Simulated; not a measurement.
# HO6Sr2Er, PBE: a self-consistent calculation at fixed positions

Program: an electronic-structure code (development build), plane waves with its own PAW datasets. The cell is a known structure type with other elements put in, then strained and with its atoms displaced. It was generated, and needn't be a real material.

## Input

Lengths are in Å, energies in eV and positions fractional. Keys for the starting density, mixing and convergence are left out.

```yaml
crystal:
  lattice:
    - [0.250771, 3.905718, 3.929206]
    - [3.947706, 0.131662, 4.048315]
    - [4.065268, 4.142389, 0.0141]
  atoms:
    - { symbol: H, position: [0.980073, 0.000489, 0.017869] }
    - { symbol: O, position: [0.730916, 0.262659, 0.24857] }
    - { symbol: O, position: [0.26788, 0.728278, 0.255164] }
    - { symbol: O, position: [0.239705, 0.745572, 0.768098] }
    - { symbol: O, position: [0.752298, 0.247962, 0.746558] }
    - { symbol: O, position: [0.245761, 0.218712, 0.774318] }
    - { symbol: O, position: [0.746049, 0.757928, 0.254551] }
    - { symbol: Sr, position: [0.252746, 0.234548, 0.248415] }
    - { symbol: Sr, position: [0.737841, 0.769845, 0.75061] }
    - { symbol: Er, position: [0.50893, 0.483409, 0.508189] }
kpoints:
  mp_grid: { grid: [4, 4, 4], shift: [0.0, 0.0, 0.0] }
magnetization:
  spin_polarized: false
scf:
  occupations: { method: fermi_dirac }
  lower_state_search: "off"
hamiltonian:
  pseudopotentials: { kind: paw }
  xc: pbe
basis:
  ecutwfc: 420
```

## Result

- Free energy: -22593.9568 eV per cell, -2259.3957 eV per atom (its zero depends on the PAW datasets)
- Energy extrapolated to zero smearing: -22593.7252 eV per cell
- Valence electrons: 79
- k-points at the start of the run: 36
- Spin: not polarised

Electrons near each atom are the smooth valence density's integral over a sphere (radii in Å: H 0.66, O 0.95, Sr 1.40, Er 1.40). The spheres may overlap, only waves up to 11 Å⁻¹ are summed, and the values aren't ionic charges.

| Atom | Electrons |
|---|---|
| H 1 | 0.32 |
| O 2 | 5.61 |
| O 3 | 5.56 |
| O 4 | 5.52 |
| O 5 | 5.60 |
| O 6 | 5.52 |
| O 7 | 5.55 |
| Sr 8 | 8.04 |
| Sr 9 | 8.05 |
| Er 10 | 21.50 |

Long-wave Fourier components of the smooth valence density, as its integral over the cell times exp(-iG·r), in electrons:

| h k l | d, Å | Re | Im |
|---|---|---|---|
| 1 1 1 | 4.701 | -17.4 | 0.06 |
| 0 0 1 | 4.676 | -16.1 | 0.77 |
| 0 1 0 | 4.490 | -15.4 | -1.79 |
| 1 0 0 | 4.313 | -18.2 | 1.04 |
| 1 1 0 | 3.979 | 15.5 | 0.48 |
| 1 0 1 | 3.944 | 15.3 | -1.76 |
| 0 1 1 | 3.866 | 15.5 | 2.26 |
| 1 1 2 | 2.901 | 14.7 | -1.03 |
| 0 1 -1 | 2.842 | 14.4 | 0.23 |
| 1 2 1 | 2.824 | 14.2 | 1.54 |
| 2 1 1 | 2.761 | 13.9 | 0.73 |
| 1 0 -1 | 2.725 | 13.8 | -2.40 |
| 1 -1 0 | 2.639 | 13.1 | -1.95 |
| 1 0 2 | 2.452 | -8.85 | 1.69 |

This state isn't known to be the ground state.
